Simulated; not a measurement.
# B2YRu3, PBE: a self-consistent calculation at fixed positions

Program: an electronic-structure code (development build), plane waves with its own PAW datasets. The cell is a known structure type with other elements put in, at an estimated volume. It was generated, and needn't be a real material.

## Input

Lengths are in Å, energies in eV and positions fractional. Keys for the starting density, mixing and convergence are left out.

```yaml
crystal:
  lattice:
    - [2.703227, 4.676901, 0.0]
    - [2.703227, -4.676901, 0.0]
    - [0.020453, 0.0, -3.084356]
  atoms:
    - { symbol: B, position: [0.332, 0.668, 0.0] }
    - { symbol: B, position: [0.668, 0.332, 0.0] }
    - { symbol: "Y", position: [0.0, 0.0, 0.0] }
    - { symbol: Ru, position: [0.5, 0.0, 0.5] }
    - { symbol: Ru, position: [0.0, 0.5, 0.5] }
    - { symbol: Ru, position: [0.5, 0.5, 0.5] }
kpoints:
  mp_grid: { grid: [4, 4, 6], shift: [0.0, 0.0, 0.5] }
magnetization:
  spin_polarized: false
scf:
  occupations: { method: fermi_dirac, width: 0.0674 }
  lower_state_search: "off"
hamiltonian:
  pseudopotentials: { kind: paw }
  xc: pbe
basis:
  ecutwfc: 420
```

## Result

- Free energy: -21799.2450 eV per cell, -3633.2075 eV per atom (its zero depends on the PAW datasets)
- Energy extrapolated to zero smearing: -21799.2127 eV per cell
- Valence electrons: 65
- k-points at the start of the run: 30
- Spin: not polarised

Electrons near each atom are the smooth valence density's integral over a sphere (radii in Å: B 1.15, Y 1.40, Ru 1.40). The spheres may overlap, only waves up to 11 Å⁻¹ are summed, and the values aren't ionic charges.

| Atom | Electrons |
|---|---|
| B 1 | 3.17 |
| B 2 | 3.17 |
| Y 3 | 8.99 |
| Ru 4 | 15.56 |
| Ru 5 | 15.56 |
| Ru 6 | 15.54 |

Long-wave Fourier components of the smooth valence density, as the integral over the cell of the density times exp(-iG·r), in electrons:

| h k l | d, Å | Re | Im |
|---|---|---|---|
| 0 1 0 | 4.681 | -7.20 | 0.00 |
| 1 0 0 | 4.681 | -7.20 | 0.00 |
| 1 -1 0 | 4.677 | -7.29 | 0.00 |
| 0 0 1 | 3.084 | -21.3 | 0.00 |
| 1 1 0 | 2.703 | -1.98 | 0.00 |
| 1 -2 0 | 2.701 | -1.98 | 0.00 |
| 2 -1 0 | 2.701 | -1.98 | 0.00 |
| 0 1 1 | 2.582 | 11.6 | 0.00 |
| 1 0 1 | 2.582 | 11.6 | 0.00 |
| 1 -1 1 | 2.575 | 11.5 | 0.00 |
| 1 -1 -1 | 2.575 | 11.5 | 0.00 |
| 0 1 -1 | 2.569 | 11.5 | 0.00 |
| 1 0 -1 | 2.569 | 11.5 | 0.00 |
| 0 2 0 | 2.340 | 24.7 | 0.00 |

This state isn't known to be the ground state.
